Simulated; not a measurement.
# N2W2, HSE06: a self-consistent calculation at fixed positions

Program: an electronic-structure code (development build), plane waves with its own PAW datasets. The cell is strained, with displaced atoms. It was generated, and needn't be a real material.

## Input

Lengths are in Å, energies in eV and positions fractional. Keys for the starting density, mixing and convergence are left out.

```yaml
crystal:
  lattice:
    - [-2.199419, 0.015089, 2.118908]
    - [2.038728, -0.044259, 1.958216]
    - [-0.059348, 4.167047, -0.02917]
  atoms:
    - { symbol: "N", position: [0.996177, 0.996718, 0.496172] }
    - { symbol: "N", position: [0.484398, 0.521213, 0.003] }
    - { symbol: W, position: [0.001627, 0.987087, 0.007656] }
    - { symbol: W, position: [0.486882, 0.512952, 0.502355] }
kpoints:
  mp_grid: { grid: [4, 5, 3], shift: [0, 0, 0] }
magnetization:
  spin_polarized: false
scf:
  occupations: { method: fermi_dirac, width: 0.0509 }
hamiltonian:
  pseudopotentials: { kind: paw }
  xc: hse06
basis:
  ecutwfc: 420
```

## Result

The hybrid ran on the mesh above. Its free energy and density were then corrected to a 6×6×4 mesh, by adding the change that a PBE run showed between the two meshes.

- Free energy: -21536.7796 eV per cell, -5384.1949 eV per atom (its zero depends on the PAW datasets)
- Valence electrons: 38
- k-points at the start of the run: 31
- Spin: not polarised

Electrons near each atom are the smooth valence density's integral over a sphere (radii in Å: N 1.02, W 1.40). The spheres may overlap, only waves up to 11 Å⁻¹ are summed, and the values aren't ionic charges.

| Atom | Electrons |
|---|---|
| N 1 | 5.44 |
| N 2 | 5.45 |
| W 3 | 13.46 |
| W 4 | 13.43 |

Long-wave Fourier components of the smooth valence density, as the integral over the cell of the density times exp(-iG·r), in electrons:

| h k l | d, Å | Re | Im |
|---|---|---|---|
| 0 0 1 | 4.165 | -0.01 | -0.50 |
| 1 0 0 | 3.052 | 0.04 | -0.97 |
| 0 1 0 | 2.824 | 0.02 | 1.64 |
| 1 0 1 | 2.473 | 5.76 | -0.33 |
| 1 0 -1 | 2.451 | 5.65 | 0.44 |
| 0 1 -1 | 2.371 | 5.22 | 0.68 |
| 0 1 1 | 2.305 | 4.92 | -0.03 |
| 1 -1 0 | 2.114 | 13.1 | 0.84 |
| 0 0 2 | 2.083 | 13.0 | -0.51 |
| 1 1 0 | 2.034 | 12.3 | 0.31 |
| 1 -1 1 | 1.907 | -0.04 | -0.68 |
| 1 -1 -1 | 1.863 | -0.02 | -0.23 |
| 1 1 -1 | 1.839 | -0.02 | 0.27 |
| 1 1 1 | 1.816 | 0.00 | -0.12 |

This state isn't known to be the ground state.
